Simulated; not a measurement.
# LuS2Rb, r2SCAN: a self-consistent calculation at fixed positions

Program: an electronic-structure code (development build), plane waves with its own PAW datasets. The cell is a known structure type with other elements put in, then strained and with its atoms displaced. It was generated, and needn't be a real material.

## Input

Lengths are in Å, energies in eV and positions fractional. Keys for the starting density, mixing and convergence are left out.

```yaml
crystal:
  lattice:
    - [4.007051, -0.035134, 0.001084]
    - [-2.033953, 3.472336, -0.022178]
    - [0.022331, -2.35034, 7.548727]
  atoms:
    - { symbol: Lu, position: [0.519896, 0.939077, 0.507419] }
    - { symbol: S, position: [0.142293, 0.40708, 0.686388] }
    - { symbol: S, position: [0.792581, 0.621022, 0.294001] }
    - { symbol: Rb, position: [0.004621, 0.013096, 0.981998] }
kpoints:
  mp_grid: { grid: [5, 6, 3], shift: [0.0, 0.5, 0.5] }
magnetization:
  spin_polarized: false
scf:
  occupations: { method: gaussian, width: 0.0447 }
  lower_state_search: "off"
hamiltonian:
  pseudopotentials: { kind: paw }
  xc: r2scan
basis:
  ecutwfc: 500
```

## Result

- Free energy: -19840.8198 eV per cell, -4960.2050 eV per atom (its zero depends on the PAW datasets)
- Energy extrapolated to zero smearing: -19840.8198 eV per cell
- Valence electrons: 46
- k-points at the start of the run: 45
- Spin: not polarised

Electrons near each atom are the smooth valence density's integral over a sphere (radii in Å: Lu 1.40, S 1.32, Rb 1.40). The spheres may overlap, only waves up to 11 Å⁻¹ are summed, and the values aren't ionic charges.

| Atom | Electrons |
|---|---|
| Lu 1 | 22.97 |
| S 2 | 5.54 |
| S 3 | 5.42 |
| Rb 4 | 7.50 |

Long-wave Fourier components of the smooth valence density, as its integral over the cell times exp(-iG·r), in electrons:

| h k l | d, Å | Re | Im |
|---|---|---|---|
| 0 0 1 | 7.534 | -19.0 | 1.66 |
| 0 0 2 | 3.767 | 18.5 | -1.31 |
| 1 -1 0 | 3.448 | -9.92 | 9.67 |
| 0 1 -1 | 3.421 | -14.1 | -8.28 |
| 1 0 0 | 3.398 | -10.3 | 2.77 |
| 1 -1 1 | 3.343 | 14.2 | -11.1 |
| 1 0 -1 | 3.296 | 16.4 | -3.03 |
| 0 1 0 | 3.292 | 16.5 | 6.81 |
| 0 1 -2 | 2.964 | 24.4 | 5.48 |
| 1 -1 -1 | 2.962 | 23.8 | -6.77 |
| 1 0 1 | 2.930 | 24.1 | -1.57 |
| 1 -1 2 | 2.773 | -7.97 | 11.3 |
| 1 0 -2 | 2.745 | -11.8 | -0.30 |
| 0 1 1 | 2.728 | -7.88 | -5.39 |

This state isn't known to be the ground state.
